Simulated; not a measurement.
# Mg, r2SCAN: a self-consistent calculation at fixed positions

Program: an electronic-structure code (development build), plane waves with its own PAW datasets. The cell is a known structure type with other elements put in, at an estimated volume. It was generated, and needn't be a real material.

## Input

Lengths are in Å, energies in eV and positions fractional. Keys for the starting density, mixing and convergence are left out.

```yaml
crystal:
  lattice:
    - [0.0, 2.085328, 2.085328]
    - [2.085328, 0.0, 2.085328]
    - [2.085328, 2.085328, 0.0]
  atoms:
    - { symbol: Mg, position: [0.0, 0.0, 0.0] }
kpoints:
  mp_grid: { grid: [7, 7, 7], shift: [0.0, 0.0, 0.0] }
magnetization:
  spin_polarized: false
scf:
  occupations: { method: methfessel_paxton, width: 0.0166 }
  lower_state_search: "off"
hamiltonian:
  pseudopotentials: { kind: paw }
  xc: r2scan
basis:
  ecutwfc: 500
```

## Result

- Free energy: -1926.2499 eV per cell, -1926.2499 eV per atom (its zero depends on the PAW datasets)
- Energy extrapolated to zero smearing: -1926.2499 eV per cell
- Valence electrons: 10
- k-points at the start of the run: 20
- Spin: not polarised

Electrons near each atom are the smooth valence density's integral over a sphere (radii in Å: Mg 1.40). The spheres may overlap, only waves up to 11 Å⁻¹ are summed, and the values aren't ionic charges.

| Atom | Electrons |
|---|---|
| Mg 1 | 9.10 |

Long-wave Fourier components of the smooth valence density, as its integral over the cell times exp(-iG·r), in electrons:

| h k l | d, Å | Re | Im |
|---|---|---|---|
| 0 0 1 | 2.408 | 6.35 | 0.00 |
| 0 1 0 | 2.408 | 6.35 | 0.00 |
| 1 0 0 | 2.408 | 6.35 | 0.00 |
| 1 1 1 | 2.408 | 6.35 | 0.00 |
| 0 1 1 | 2.085 | 5.89 | 0.00 |
| 1 0 1 | 2.085 | 5.89 | 0.00 |
| 1 1 0 | 2.085 | 5.89 | 0.00 |
| 0 1 -1 | 1.474 | 4.53 | 0.00 |
| 1 0 -1 | 1.474 | 4.53 | 0.00 |
| 1 1 2 | 1.474 | 4.53 | 0.00 |
| 1 2 1 | 1.474 | 4.53 | 0.00 |
| 1 -1 0 | 1.474 | 4.53 | 0.00 |
| 2 1 1 | 1.474 | 4.53 | 0.00 |
| 0 1 2 | 1.258 | 3.70 | 0.00 |

This state isn't known to be the ground state.
